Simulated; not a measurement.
# Nd4Mg8, PBE: a self-consistent calculation at fixed positions

Program: an electronic-structure code (development build), plane waves with its own PAW datasets. The cell matches entry 1523878 of the Crystallography Open Database, at 1.004 times its volume per atom.

## Input

Lengths are in Å, energies in eV and positions fractional. Keys for the starting density, mixing and convergence are left out.

```yaml
crystal:
  lattice:
    - [4.33628267, 4.33628267, 8.67256533]
    - [8.67256533, 4.33628267, 4.33628267]
    - [4.33628267, 8.67256533, 4.33628267]
  atoms:
    - { symbol: Nd, position: [0.0, 0.0, 0.0], spin: 3.0 }
    - { symbol: Nd, position: [0.5, 0.5, 0.5], spin: 3.0 }
    - { symbol: Nd, position: [0.125, 0.125, 0.125], spin: 3.0 }
    - { symbol: Nd, position: [0.625, 0.625, 0.625], spin: 3.0 }
    - { symbol: Mg, position: [0.3125, 0.3125, 0.3125] }
    - { symbol: Mg, position: [0.8125, 0.8125, 0.8125] }
    - { symbol: Mg, position: [0.0625, 0.5625, 0.0625] }
    - { symbol: Mg, position: [0.5625, 0.0625, 0.5625] }
    - { symbol: Mg, position: [0.0625, 0.5625, 0.5625] }
    - { symbol: Mg, position: [0.5625, 0.0625, 0.0625] }
    - { symbol: Mg, position: [0.0625, 0.0625, 0.5625] }
    - { symbol: Mg, position: [0.5625, 0.5625, 0.0625] }
kpoints:
  mp_grid: { grid: [4, 4, 4], shift: [0.0, 0.0, 0.0] }
magnetization:
  spin_polarized: true
scf:
  occupations: { method: cold, width: 0.0567 }
hamiltonian:
  pseudopotentials: { kind: paw }
  xc: pbe
basis:
  ecutwfc: 420
```

## Result

- Free energy: -44715.2764 eV per cell, -3726.2730 eV per atom (its zero depends on the PAW datasets)
- Energy extrapolated to zero smearing: -44715.2764 eV per cell
- Valence electrons: 136
- k-points at the start of the run: 36 (the crystal's symmetry wasn't imposed)
- Spin: collinear
- Total spin moment of the cell: about 15.7 μB

Electrons near each atom are the smooth valence density's integral over a sphere (radii in Å: Nd 1.40, Mg 1.40). The spheres may overlap, only waves up to 11 Å⁻¹ are summed, and the values aren't ionic charges. The spin moments are the program's own, from other spheres that don't overlap.

| Atom | Electrons | Spin moment, μB |
|---|---|---|
| Nd 1 | 11.53 | 3.59 |
| Nd 2 | 11.53 | 3.59 |
| Nd 3 | 11.53 | 3.60 |
| Nd 4 | 11.53 | 3.60 |
| Mg 5 | 8.94 | 0.03 |
| Mg 6 | 8.94 | 0.03 |
| Mg 7 | 8.94 | 0.02 |
| Mg 8 | 8.94 | 0.02 |
| Mg 9 | 8.94 | 0.01 |
| Mg 10 | 8.94 | 0.01 |
| Mg 11 | 8.94 | 0.02 |
| Mg 12 | 8.94 | 0.02 |

Long-wave Fourier components of the smooth valence density, as its integral over the cell times exp(-iG·r), in electrons:

| h k l | d, Å | Re | Im |
|---|---|---|---|
| 2 2 2 | 5.007 | -3.72 | -3.72 |
| 0 1 1 | 5.007 | -3.74 | 3.74 |
| 1 0 1 | 5.007 | -3.73 | 3.73 |
| 1 1 0 | 5.007 | -3.73 | 3.73 |
| 2 3 3 | 3.066 | 26.9 | 0.00 |
| 3 2 3 | 3.066 | 26.9 | 0.00 |
| 3 3 2 | 3.066 | 26.9 | -0.01 |
| 0 1 -1 | 3.066 | 26.9 | 0.01 |
| 1 0 -1 | 3.066 | 26.9 | 0.00 |
| 1 -1 0 | 3.066 | 26.9 | -0.01 |
| 3 3 4 | 2.615 | 29.8 | -29.8 |
| 3 4 3 | 2.615 | 29.8 | -29.8 |
| 4 3 3 | 2.615 | 29.8 | -29.8 |
| 1 2 3 | 2.615 | 29.8 | 29.8 |

This state isn't known to be the ground state. An open f shell has many self-consistent states, and a run often ends in a higher one.
